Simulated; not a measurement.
# SrGa2, HSE06: a self-consistent calculation at fixed positions

Program: an electronic-structure code (development build), plane waves with its own PAW datasets. The cell is a known structure type with other elements put in, at an estimated volume. It was generated, and needn't be a real material.

## Input

Lengths are in Å, energies in eV and positions fractional. Keys for the starting density, mixing and convergence are left out.

```yaml
crystal:
  lattice:
    - [4.167154, 0.0, 0.0]
    - [-2.083577, 3.608863, 0.0]
    - [0.0, 0.0, 5.244481]
  atoms:
    - { symbol: Sr, position: [0.0, 0.0, 0.0] }
    - { symbol: Ga, position: [0.3333, 0.6667, 0.406] }
    - { symbol: Ga, position: [0.6667, 0.3333, 0.594] }
kpoints:
  mp_grid: { grid: [3, 3, 2], shift: [0, 0, 0] }
magnetization:
  spin_polarized: false
scf:
  occupations: { method: fermi_dirac }
hamiltonian:
  pseudopotentials: { kind: paw }
  xc: hse06
basis:
  ecutwfc: 420
```

## Result

The hybrid ran on the mesh above. Its free energy and density were then corrected to a 5×5×4 mesh, by adding the change that a PBE run showed between the two meshes.

- Free energy: -11114.6615 eV per cell, -3704.8872 eV per atom (its zero depends on the PAW datasets)
- Valence electrons: 36
- k-points at the start of the run: 8
- Spin: not polarised

Electrons near each atom are the smooth valence density's integral over a sphere (radii in Å: Sr 1.40, Ga 1.40). The spheres may overlap, only waves up to 11 Å⁻¹ are summed, and the values aren't ionic charges.

| Atom | Electrons |
|---|---|
| Sr 1 | 8.02 |
| Ga 2 | 12.06 |
| Ga 3 | 12.06 |

Long-wave Fourier components of the smooth valence density, as its integral over the cell times exp(-iG·r), in electrons:

| h k l | d, Å | Re | Im |
|---|---|---|---|
| 0 0 1 | 5.245 | -11.5 | 0.00 |
| 1 0 0 | 3.609 | -4.39 | 0.00 |
| 0 1 0 | 3.609 | -4.39 | 0.00 |
| 1 -1 0 | 3.609 | -4.40 | 0.00 |
| 1 0 1 | 2.973 | 3.30 | 0.00 |
| 1 0 -1 | 2.973 | 20.7 | 0.00 |
| 0 1 1 | 2.973 | 20.7 | 0.00 |
| 0 1 -1 | 2.973 | 3.30 | 0.00 |
| 1 -1 1 | 2.973 | 20.7 | 0.00 |
| 1 -1 -1 | 2.973 | 3.31 | 0.00 |
| 0 0 2 | 2.622 | 10.1 | 0.00 |
| 0 1 2 | 2.121 | -11.6 | 0.00 |
| 0 1 -2 | 2.121 | 11.6 | 0.00 |
| 1 0 2 | 2.121 | 11.6 | 0.00 |

This state isn't known to be the ground state.
